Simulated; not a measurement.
# Er2Sb2, PBEsol +U: a self-consistent calculation at fixed positions

Program: an electronic-structure code (development build), plane waves with its own PAW datasets. The cell is strained, with displaced atoms. It was generated, and needn't be a real material.

## Input

Lengths are in Å, energies in eV and positions fractional. Keys for the starting density, mixing and convergence are left out.

```yaml
crystal:
  lattice:
    - [-6.204409, 3.109764, 3.146403]
    - [3.11134, 0.017602, 3.147072]
    - [3.112526, 3.11399, 0.016416]
  atoms:
    - { symbol: Er, position: [0.016342, 0.974611, 0.980404] }
    - { symbol: Er, position: [0.519617, 0.522501, 0.482879] }
    - { symbol: Sb, position: [0.234674, 0.737521, 0.774122] }
    - { symbol: Sb, position: [0.760564, 0.255389, 0.301411] }
kpoints:
  mp_grid: { grid: [3, 5, 5], shift: [0.0, 0.5, 0.5] }
magnetization:
  spin_polarized: false
scf:
  occupations: { method: gaussian, width: 0.1395 }
hamiltonian:
  pseudopotentials: { kind: paw }
  xc: pbesol
  hubbard:
    projectors: all-electron-ortho-atomic
    sites: [{ species: Er, l: f, u: 5.43, j: 0.84 }]
basis:
  ecutwfc: 420
```

## Result

- Free energy: -36759.1410 eV per cell, -9189.7852 eV per atom (its zero depends on the PAW datasets)
- Energy extrapolated to zero smearing: -36759.1195 eV per cell
- Valence electrons: 74
- k-points at the start of the run: 38
- Spin: not polarised

Electrons near each atom are the smooth valence density's integral over a sphere (radii in Å: Er 1.40, Sb 1.40). The spheres may overlap, only waves up to 11 Å⁻¹ are summed, and the values aren't ionic charges.

| Atom | Electrons |
|---|---|
| Er 1 | 20.08 |
| Er 2 | 19.98 |
| Sb 3 | 13.25 |
| Sb 4 | 13.25 |

Eigenvalues of the Hubbard occupation matrices (for one spin):

- Er 1 4f: 0.00 0.94 0.95 0.96 1.00 1.00 1.00
- Er 2 4f: 0.00 0.96 0.96 0.97 1.00 1.00 1.00

Long-wave Fourier components of the smooth valence density, as its integral over the cell times exp(-iG·r), in electrons:

| h k l | d, Å | Re | Im |
|---|---|---|---|
| 1 0 0 | 7.207 | 2.27 | 0.44 |
| 0 1 0 | 3.776 | -1.22 | 4.94 |
| 1 -1 -1 | 3.760 | 0.11 | -4.47 |
| 0 0 1 | 3.747 | -1.78 | 0.68 |
| 0 1 1 | 3.619 | 11.9 | 8.34 |
| 2 0 0 | 3.604 | 11.3 | -7.86 |
| 1 0 -1 | 3.594 | 11.6 | -12.5 |
| 1 -1 0 | 3.592 | 11.3 | -3.75 |
| 1 1 0 | 3.143 | 47.7 | -2.38 |
| 1 0 1 | 3.108 | 47.4 | -3.91 |
| 2 -1 -1 | 3.107 | 45.4 | -5.65 |
| 1 1 1 | 2.881 | -3.78 | 5.54 |
| 2 0 -1 | 2.861 | -1.16 | -0.01 |
| 2 -1 0 | 2.847 | -2.67 | -3.57 |

This state isn't known to be the ground state.
